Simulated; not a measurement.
# Tl2Sn2, r2SCAN: a self-consistent calculation at fixed positions

Program: an electronic-structure code (development build), plane waves with its own PAW datasets. The cell is strained, with displaced atoms. It was generated, and needn't be a real material.

## Input

Lengths are in Å, energies in eV and positions fractional. Keys for the starting density, mixing and convergence are left out.

```yaml
crystal:
  lattice:
    - [5.150748, 0.018236, -0.007515]
    - [0.018236, 5.178705, -0.010949]
    - [-0.006431, -0.009371, 4.446841]
  atoms:
    - { symbol: Tl, position: [0.558835, 0.546737, 0.050129] }
    - { symbol: Sn, position: [0.989731, 0.49712, 0.531804] }
    - { symbol: Sn, position: [0.499149, 0.015532, 0.559915] }
    - { symbol: Tl, position: [0.978346, 0.986672, 0.940571] }
kpoints:
  mp_grid: { grid: [4, 4, 4], shift: [0.0, 0.0, 0.5] }
magnetization:
  spin_polarized: false
scf:
  occupations: { method: gaussian, width: 0.0141 }
  lower_state_search: "off"
hamiltonian:
  pseudopotentials: { kind: paw }
  xc: r2scan
basis:
  ecutwfc: 500
```

## Result

- Free energy: -34993.5202 eV per cell, -8748.3801 eV per atom (its zero depends on the PAW datasets)
- Energy extrapolated to zero smearing: -34993.5200 eV per cell
- Valence electrons: 54
- k-points at the start of the run: 32
- Spin: not polarised

Electrons near each atom are the smooth valence density's integral over a sphere (radii in Å: Tl 1.40, Sn 1.40). The spheres may overlap, only waves up to 11 Å⁻¹ are summed, and the values aren't ionic charges.

| Atom | Electrons |
|---|---|
| Tl 1 | 11.28 |
| Sn 2 | 12.09 |
| Sn 3 | 12.09 |
| Tl 4 | 11.31 |

Long-wave Fourier components of the smooth valence density, as its integral over the cell times exp(-iG·r), in electrons:

| h k l | d, Å | Re | Im |
|---|---|---|---|
| 0 1 0 | 5.179 | 0.36 | 2.50 |
| 1 0 0 | 5.151 | 0.58 | 5.73 |
| 0 0 1 | 4.447 | -2.33 | 6.49 |
| 1 1 0 | 3.665 | -4.11 | -3.22 |
| 1 -1 0 | 3.639 | -2.21 | -1.59 |
| 0 1 -1 | 3.381 | -0.18 | -2.90 |
| 1 0 -1 | 3.371 | -0.53 | -0.42 |
| 0 1 1 | 3.367 | 1.43 | 10.3 |
| 1 0 1 | 3.361 | 0.24 | 6.61 |
| 1 1 -1 | 2.835 | 27.3 | 1.10 |
| 1 1 1 | 2.821 | 23.4 | -6.11 |
| 1 -1 1 | 2.817 | 26.8 | -3.03 |
| 1 -1 -1 | 2.815 | 26.6 | 4.89 |
| 0 2 0 | 2.589 | 24.5 | -3.36 |

This state isn't known to be the ground state.
